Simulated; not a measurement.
# Sn4Ga2Mo10, a composed functional: a self-consistent calculation at fixed positions

Program: an electronic-structure code (development build), plane waves with its own PAW datasets. The cell is a known structure type with other elements put in, at an estimated volume. It was generated, and needn't be a real material.

## Input

Lengths are in Å, energies in eV and positions fractional. Keys for the starting density, mixing and convergence are left out.

```yaml
crystal:
  lattice:
    - [0.0, 0.0, 5.13534]
    - [5.250407, -5.250407, 2.56767]
    - [5.250407, 5.250407, -2.56767]
  atoms:
    - { symbol: Sn, position: [0.668, 0.5, 0.836] }
    - { symbol: Sn, position: [0.168, 0.164, 0.5] }
    - { symbol: Sn, position: [0.332, 0.5, 0.164] }
    - { symbol: Sn, position: [0.832, 0.836, 0.5] }
    - { symbol: Ga, position: [0.25, 0.0, 0.0] }
    - { symbol: Ga, position: [0.75, 0.0, 0.0] }
    - { symbol: Mo, position: [0.75, 0.5, 0.5] }
    - { symbol: Mo, position: [0.25, 0.5, 0.5] }
    - { symbol: Mo, position: [0.2204, 0.852, 0.2928] }
    - { symbol: Mo, position: [0.0724, 0.7072, 0.852] }
    - { symbol: Mo, position: [0.7796, 0.148, 0.7072] }
    - { symbol: Mo, position: [0.9276, 0.2928, 0.148] }
    - { symbol: Mo, position: [0.2796, 0.2928, 0.852] }
    - { symbol: Mo, position: [0.4276, 0.852, 0.7072] }
    - { symbol: Mo, position: [0.7204, 0.7072, 0.148] }
    - { symbol: Mo, position: [0.5724, 0.148, 0.2928] }
kpoints:
  mp_grid: { grid: [4, 3, 3], shift: [0.5, 0.0, 0.0] }
magnetization:
  spin_polarized: false
scf:
  occupations: { method: fermi_dirac, width: 0.1404 }
  lower_state_search: "off"
hamiltonian:
  pseudopotentials: { kind: paw }
  xc: { exchange: slater, correlation: lyp }
basis:
  ecutwfc: 420
```

## Result

- Free energy: -78559.0035 eV per cell, -4909.9377 eV per atom (its zero depends on the PAW datasets)
- Energy extrapolated to zero smearing: -78558.5151 eV per cell
- Valence electrons: 222
- k-points at the start of the run: 12
- Spin: not polarised

Electrons near each atom are the smooth valence density's integral over a sphere (radii in Å: Sn 1.40, Ga 1.40, Mo 1.40). The spheres may overlap, only waves up to 11 Å⁻¹ are summed, and the values aren't ionic charges.

| Atom | Electrons |
|---|---|
| Sn 1 | 12.63 |
| Sn 2 | 12.63 |
| Sn 3 | 12.63 |
| Sn 4 | 12.63 |
| Ga 5 | 12.49 |
| Ga 6 | 12.49 |
| Mo 7 | 12.70 |
| Mo 8 | 12.70 |
| Mo 9 | 12.49 |
| Mo 10 | 12.49 |
| Mo 11 | 12.49 |
| Mo 12 | 12.49 |
| Mo 13 | 12.49 |
| Mo 14 | 12.49 |
| Mo 15 | 12.49 |
| Mo 16 | 12.49 |

Long-wave Fourier components of the smooth valence density, as its integral over the cell times exp(-iG·r), in electrons:

| h k l | d, Å | Re | Im |
|---|---|---|---|
| 0 0 1 | 7.425 | 3.54 | 0.00 |
| 0 1 0 | 7.425 | 3.54 | 0.00 |
| 0 1 1 | 5.250 | 7.44 | 0.00 |
| 0 1 -1 | 5.250 | 7.44 | 0.00 |
| 0 0 2 | 3.713 | 6.36 | 0.00 |
| 0 2 0 | 3.713 | 6.36 | 0.00 |
| 1 0 1 | 3.466 | -5.58 | 0.00 |
| 1 0 -2 | 3.466 | 5.58 | 0.00 |
| 1 1 1 | 3.466 | 5.58 | 0.00 |
| 1 1 -2 | 3.466 | -5.58 | 0.00 |
| 1 2 0 | 3.466 | -5.58 | 0.00 |
| 1 2 -1 | 3.466 | 5.58 | 0.00 |
| 1 -1 0 | 3.466 | 5.58 | 0.00 |
| 1 -1 -1 | 3.466 | -5.58 | 0.00 |

This state isn't known to be the ground state.
